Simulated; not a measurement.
# RuBi2, PBE with spin-orbit coupling: a self-consistent calculation at fixed positions

Program: an electronic-structure code (development build), plane waves with its own PAW datasets. The cell is a known structure type with other elements put in, then strained and with its atoms displaced. It was generated, and needn't be a real material.

## Input

Lengths are in Å, energies in eV and positions fractional. Keys for the starting density, mixing and convergence are left out.

```yaml
crystal:
  lattice:
    - [4.822709, 0.01232, 0.00421]
    - [0.01232, 4.651523, -0.018696]
    - [0.002773, -0.012316, 3.091794]
  atoms:
    - { symbol: Ru, position: [0.017739, 0.97834, 0.012586], spin: 2, spin_axis: [0.0009, -0.00398, 0.99999] }
    - { symbol: Bi, position: [0.018018, 0.504341, 0.479277] }
    - { symbol: Bi, position: [0.541969, 0.000907, 0.518611] }
kpoints:
  mp_grid: { grid: [4, 4, 6], shift: [0.0, 0.5, 0.0] }
magnetization:
  noncollinear: true
  spin_orbit: true
scf:
  occupations: { method: methfessel_paxton, width: 0.0686 }
hamiltonian:
  pseudopotentials: { kind: paw_fr }
  xc: pbe
basis:
  ecutwfc: 420
```

## Result

- Free energy: -30755.0169 eV per cell, -10251.6723 eV per atom (its zero depends on the PAW datasets)
- Energy extrapolated to zero smearing: -30755.0171 eV per cell
- Valence electrons: 46
- k-points at the start of the run: 96
- Spin: spinor wavefunctions, with every site's spin moment under 0.01 μB

Electrons near each atom are the smooth valence density's integral over a sphere (radii in Å: Ru 1.40, Bi 1.40). The spheres may overlap, only waves up to 11 Å⁻¹ are summed, and the values aren't ionic charges.

| Atom | Electrons |
|---|---|
| Ru 1 | 15.27 |
| Bi 2 | 13.04 |
| Bi 3 | 12.99 |

Long-wave Fourier components of the smooth valence density, as its integral over the cell times exp(-iG·r), in electrons:

| h k l | d, Å | Re | Im |
|---|---|---|---|
| 1 0 0 | 4.823 | 13.3 | 0.24 |
| 0 1 0 | 4.651 | 12.7 | 1.99 |
| 1 1 0 | 3.357 | -6.57 | 3.89 |
| 1 -1 0 | 3.339 | -6.94 | 0.38 |
| 0 0 1 | 3.092 | -6.19 | -0.91 |
| 1 0 1 | 2.605 | 7.79 | -4.17 |
| 1 0 -1 | 2.601 | 8.52 | 0.40 |
| 0 1 -1 | 2.584 | 8.08 | 0.06 |
| 0 1 1 | 2.565 | 8.25 | 1.98 |
| 2 0 0 | 2.411 | 18.5 | -6.01 |
| 0 2 0 | 2.326 | 18.3 | 1.61 |
| 1 1 -1 | 2.279 | 17.8 | -1.53 |
| 1 -1 1 | 2.277 | 17.3 | -4.04 |
| 1 1 1 | 2.269 | 17.6 | -2.46 |

This state isn't known to be the ground state.
